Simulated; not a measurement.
# F6Fe2KCr, PBE +U: a self-consistent calculation at fixed positions

Program: an electronic-structure code (development build), plane waves with its own PAW datasets. The cell is a known structure type with other elements put in, then strained and with its atoms displaced. It was generated, and needn't be a real material.

## Input

Lengths are in Å, energies in eV and positions fractional. Keys for the starting density, mixing and convergence are left out.

```yaml
crystal:
  lattice:
    - [-0.003541, 3.703148, 3.748217]
    - [3.789155, -0.028092, 3.772768]
    - [3.788433, 3.726978, -0.027371]
  atoms:
    - { symbol: F, position: [0.810685, 0.210653, 0.185433], spin: 0.0 }
    - { symbol: F, position: [0.183884, 0.836346, 0.240759], spin: 0.0 }
    - { symbol: F, position: [0.1874, 0.774022, 0.773658], spin: 0.0 }
    - { symbol: F, position: [0.802125, 0.266782, 0.790644], spin: 0.0 }
    - { symbol: F, position: [0.173299, 0.251112, 0.762917], spin: 0.0 }
    - { symbol: F, position: [0.816954, 0.769866, 0.204388], spin: 0.0 }
    - { symbol: Fe, position: [0.250272, 0.222269, 0.260413], spin: 4.0 }
    - { symbol: Fe, position: [0.695197, 0.79962, 0.773485], spin: 4.0 }
    - { symbol: K, position: [0.531464, 0.488707, 0.488355], spin: 0.0 }
    - { symbol: Cr, position: [0.018329, 0.014117, 0.987746], spin: 3.0 }
kpoints:
  mp_grid: { grid: [4, 4, 4], shift: [0.0, 0.5, 0.0] }
magnetization:
  spin_polarized: true
scf:
  occupations: { method: fermi_dirac }
hamiltonian:
  pseudopotentials: { kind: paw }
  xc: pbe
  hubbard:
    projectors: all-electron-ortho-atomic
    sites:
      - { species: Cr, l: d, u_eff: 6.99 }
      - { species: Fe, l: d, u_eff: 3.04 }
    double_counting: amf
basis:
  ecutwfc: 420
```

## Result

- Free energy: -18717.1768 eV per cell, -1871.7177 eV per atom (its zero depends on the PAW datasets)
- Energy extrapolated to zero smearing: -18717.1517 eV per cell
- Valence electrons: 97
- k-points at the start of the run: 32
- Spin: collinear
- Total spin moment of the cell: about 3.0 μB

Electrons near each atom are the smooth valence density's integral over a sphere (radii in Å: F 0.96, Fe 1.40, K 1.40, Cr 1.40). The spheres may overlap, only waves up to 11 Å⁻¹ are summed, and the values aren't ionic charges. The spin moments are the program's own, from other spheres that don't overlap.

| Atom | Electrons | Spin moment, μB |
|---|---|---|
| F 1 | 7.15 | 0.01 |
| F 2 | 6.99 | 0.02 |
| F 3 | 6.84 | 0.01 |
| F 4 | 7.05 | 0.02 |
| F 5 | 7.13 | 0.01 |
| F 6 | 6.89 | 0.02 |
| Fe 7 | 14.89 | 0.86 |
| Fe 8 | 14.87 | 0.90 |
| K 9 | 8.43 | 0.01 |
| Cr 10 | 21.54 | 0.54 |

Long-wave Fourier components of the smooth valence density, as its integral over the cell times exp(-iG·r), in electrons:

| h k l | d, Å | Re | Im |
|---|---|---|---|
| 0 1 0 | 4.367 | 16.7 | -2.67 |
| 0 0 1 | 4.366 | 13.2 | 0.76 |
| 1 0 0 | 4.329 | 14.7 | -0.36 |
| 1 1 1 | 4.324 | 10.1 | -1.94 |
| 0 1 1 | 3.791 | 5.01 | -1.34 |
| 1 1 0 | 3.774 | 3.97 | -7.78 |
| 1 0 1 | 3.729 | 4.45 | 0.91 |
| 1 0 -1 | 2.675 | 26.6 | 5.91 |
| 1 2 1 | 2.673 | 21.8 | -12.1 |
| 0 1 -1 | 2.671 | 25.2 | 2.38 |
| 1 -1 0 | 2.660 | 24.9 | 1.37 |
| 1 1 2 | 2.657 | 26.9 | 0.33 |
| 2 1 1 | 2.634 | 28.4 | 4.13 |
| 0 2 1 | 2.285 | -9.79 | -2.13 |

This state isn't known to be the ground state.
